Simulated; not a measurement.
# Zn2Sb2Eu2, a composed functional: a self-consistent calculation at fixed positions

Program: an electronic-structure code (development build), plane waves with its own PAW datasets. The cell is disordered. It was generated, and needn't be a real material.

## Input

Lengths are in Å, energies in eV and positions fractional. Keys for the starting density, mixing and convergence are left out.

```yaml
crystal:
  lattice:
    - [6.400456, 0.424913, -0.256953]
    - [-0.625378, 4.551101, -1.583116]
    - [-0.400612, -0.099068, 6.422281]
  atoms:
    - { symbol: Zn, position: [0.584566, 0.397174, 0.970844] }
    - { symbol: Zn, position: [0.181947, 0.920357, 0.656169] }
    - { symbol: Sb, position: [0.933389, 0.189393, 0.394281] }
    - { symbol: Sb, position: [0.362836, 0.193357, 0.262096] }
    - { symbol: Eu, position: [0.083327, 0.551912, 0.984397] }
    - { symbol: Eu, position: [0.66388, 0.760168, 0.635292] }
kpoints:
  mp_grid: { grid: [3, 4, 3], shift: [0.0, 0.0, 0.5] }
magnetization:
  spin_polarized: false
scf:
  occupations: { method: fermi_dirac }
  lower_state_search: standard
hamiltonian:
  pseudopotentials: { kind: paw }
  xc: { exchange: r2scan, correlation: pbe }
basis:
  ecutwfc: 500
```

## Result

- Free energy: -37192.4092 eV per cell, -6198.7349 eV per atom (its zero depends on the PAW datasets)
- Energy extrapolated to zero smearing: -37192.2551 eV per cell
- Valence electrons: 88
- k-points at the start of the run: 19
- Spin: not polarised

Electrons near each atom are the smooth valence density's integral over a sphere (radii in Å: Zn 1.40, Sb 1.40, Eu 1.40). The spheres may overlap, only waves up to 11 Å⁻¹ are summed, and the values aren't ionic charges.

| Atom | Electrons |
|---|---|
| Zn 1 | 11.01 |
| Zn 2 | 11.02 |
| Sb 3 | 13.05 |
| Sb 4 | 13.06 |
| Eu 5 | 14.63 |
| Eu 6 | 14.63 |

Long-wave Fourier components of the smooth valence density, as its integral over the cell times exp(-iG·r), in electrons:

| h k l | d, Å | Re | Im |
|---|---|---|---|
| 1 0 0 | 6.358 | 3.64 | -3.86 |
| 0 0 1 | 6.021 | -1.77 | 2.22 |
| 1 0 -1 | 4.682 | 3.48 | -5.65 |
| 0 1 0 | 4.564 | -2.06 | -6.22 |
| 0 1 -1 | 4.433 | 1.32 | -2.19 |
| 1 0 1 | 4.117 | -9.70 | -6.73 |
| 1 -1 0 | 3.883 | 5.84 | -8.22 |
| 1 1 -1 | 3.643 | -7.56 | 16.2 |
| 1 -1 1 | 3.630 | -11.3 | -11.5 |
| 1 1 0 | 3.554 | -2.62 | -4.85 |
| 2 0 0 | 3.179 | 3.60 | -15.4 |
| 0 1 1 | 3.158 | -47.9 | -4.17 |
| 0 1 -2 | 3.030 | -44.5 | 9.78 |
| 0 0 2 | 3.011 | 6.13 | -2.57 |

This state isn't known to be the ground state.
